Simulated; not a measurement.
# Be2LiP2, revPBE: a self-consistent calculation at fixed positions

Program: an electronic-structure code (development build), plane waves with its own PAW datasets. The cell is a crystal's, with a point defect. It was generated, and needn't be a real material.

## Input

Lengths are in Å, energies in eV and positions fractional. Keys for the starting density, mixing and convergence are left out.

```yaml
crystal:
  lattice:
    - [3.660141, 0.006237, 0.004233]
    - [0.006237, 3.640672, -0.005644]
    - [0.007059, -0.009413, 6.098569]
  atoms:
    - { symbol: Be, position: [0.990579, 0.958486, 0.02593] }
    - { symbol: Be, position: [0.56439, 0.496054, 0.998737] }
    - { symbol: Li, position: [0.518063, 0.017253, 0.662129] }
    - { symbol: P, position: [0.503965, 0.013281, 0.237539] }
    - { symbol: P, position: [0.022519, 0.408336, 0.771394] }
kpoints:
  mp_grid: { grid: [5, 5, 3], shift: [0.0, 0.5, 0.5] }
magnetization:
  spin_polarized: false
scf:
  occupations: { method: fermi_dirac, width: 0.0138 }
  lower_state_search: "off"
hamiltonian:
  pseudopotentials: { kind: paw }
  xc: revpbe
basis:
  ecutwfc: 420
```

## Result

- Free energy: -1909.2139 eV per cell, -381.8428 eV per atom (its zero depends on the PAW datasets)
- Energy extrapolated to zero smearing: -1909.2130 eV per cell
- Valence electrons: 17
- k-points at the start of the run: 38
- Spin: not polarised

Electrons near each atom are the smooth valence density's integral over a sphere (radii in Å: Be 1.31, Li 1.40, P 1.39). The spheres may overlap, only waves up to 11 Å⁻¹ are summed, and the values aren't ionic charges.

| Atom | Electrons |
|---|---|
| Be 1 | 2.01 |
| Be 2 | 1.99 |
| Li 3 | 2.81 |
| P 4 | 4.43 |
| P 5 | 4.52 |

Long-wave Fourier components of the smooth valence density, as its integral over the cell times exp(-iG·r), in electrons:

| h k l | d, Å | Re | Im |
|---|---|---|---|
| 0 0 1 | 6.098 | 2.40 | 1.87 |
| 1 0 0 | 3.660 | -1.93 | 0.35 |
| 0 1 0 | 3.641 | 2.38 | -1.68 |
| 1 0 1 | 3.142 | 1.26 | 2.36 |
| 1 0 -1 | 3.135 | 0.97 | -1.99 |
| 0 1 -1 | 3.130 | -2.19 | 2.16 |
| 0 1 1 | 3.122 | 0.11 | -1.99 |
| 0 0 2 | 3.049 | -3.26 | -1.59 |
| 1 1 0 | 2.586 | -3.34 | -0.04 |
| 1 -1 0 | 2.577 | -3.18 | 0.52 |
| 1 1 -1 | 2.381 | 0.87 | 1.02 |
| 1 1 1 | 2.380 | 1.24 | -1.55 |
| 1 -1 1 | 2.377 | 0.50 | -1.24 |
| 1 -1 -1 | 2.370 | 1.69 | 1.13 |

This state isn't known to be the ground state.
